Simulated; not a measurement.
# BaMgFe4Be8, PBE: a self-consistent calculation at fixed positions

Program: an electronic-structure code (development build), plane waves with its own PAW datasets. The cell is a known structure type with other elements put in, then strained and with its atoms displaced. It was generated, and needn't be a real material.

## Input

Lengths are in Å, energies in eV and positions fractional. Keys for the starting density, mixing and convergence are left out.

```yaml
crystal:
  lattice:
    - [5.304648, 0.000816, 7.4e-05]
    - [-2.651617, 4.592638, -0.001135]
    - [0.000106, -0.001805, 7.557706]
  atoms:
    - { symbol: Ba, position: [0.007991, 0.003602, 0.006039] }
    - { symbol: Mg, position: [0.000267, 0.001821, 0.500557] }
    - { symbol: Fe, position: [0.335887, 0.667965, 0.237231] }
    - { symbol: Fe, position: [0.329863, 0.66426, 0.766028] }
    - { symbol: Fe, position: [0.673983, 0.333843, 0.764854] }
    - { symbol: Fe, position: [0.666488, 0.333729, 0.234022] }
    - { symbol: Be, position: [0.333819, 0.668701, 0.002476] }
    - { symbol: Be, position: [0.660078, 0.326357, 0.999789] }
    - { symbol: Be, position: [0.329583, 0.001682, 0.310205] }
    - { symbol: Be, position: [0.001758, 0.329387, 0.308396] }
    - { symbol: Be, position: [0.673842, 0.673649, 0.312395] }
    - { symbol: Be, position: [0.000674, 0.674934, 0.694353] }
    - { symbol: Be, position: [0.672552, 0.003406, 0.69073] }
    - { symbol: Be, position: [0.334431, 0.332043, 0.69534] }
kpoints:
  mp_grid: { grid: [4, 4, 3], shift: [0.0, 0.0, 0.5] }
magnetization:
  spin_polarized: false
scf:
  occupations: { method: fermi_dirac }
  lower_state_search: "off"
hamiltonian:
  pseudopotentials: { kind: paw }
  xc: pbe
basis:
  ecutwfc: 420
```

## Result

- Free energy: -26514.5903 eV per cell, -1893.8993 eV per atom (its zero depends on the PAW datasets)
- Energy extrapolated to zero smearing: -26514.4032 eV per cell
- Valence electrons: 100
- k-points at the start of the run: 26
- Spin: not polarised

Electrons near each atom are the smooth valence density's integral over a sphere (radii in Å: Ba 1.40, Mg 1.40, Fe 1.40, Be 1.31). The spheres may overlap, only waves up to 11 Å⁻¹ are summed, and the values aren't ionic charges.

| Atom | Electrons |
|---|---|
| Ba 1 | 7.53 |
| Mg 2 | 9.35 |
| Fe 3 | 16.37 |
| Fe 4 | 16.35 |
| Fe 5 | 16.39 |
| Fe 6 | 16.36 |
| Be 7 | 3.34 |
| Be 8 | 3.41 |
| Be 9 | 2.78 |
| Be 10 | 2.77 |
| Be 11 | 2.75 |
| Be 12 | 2.85 |
| Be 13 | 2.79 |
| Be 14 | 2.80 |

Long-wave Fourier components of the smooth valence density, as its integral over the cell times exp(-iG·r), in electrons:

| h k l | d, Å | Re | Im |
|---|---|---|---|
| 0 0 1 | 7.558 | 4.50 | -0.28 |
| 1 0 0 | 4.594 | -13.8 | -0.07 |
| 1 -1 0 | 4.593 | -14.8 | 0.16 |
| 0 1 0 | 4.593 | -14.4 | -0.28 |
| 1 0 -1 | 3.926 | -6.08 | -0.92 |
| 0 1 -1 | 3.926 | -6.43 | 0.23 |
| 1 -1 1 | 3.926 | -6.44 | -1.18 |
| 1 0 1 | 3.925 | -6.33 | 0.64 |
| 1 -1 -1 | 3.925 | -6.17 | 0.50 |
| 0 1 1 | 3.924 | -6.05 | -0.67 |
| 0 0 2 | 3.779 | -40.4 | -0.01 |
| 0 1 -2 | 2.919 | 32.6 | 0.32 |
| 1 0 -2 | 2.919 | 30.9 | -0.05 |
| 1 -1 2 | 2.918 | 31.7 | -0.78 |

This state isn't known to be the ground state.
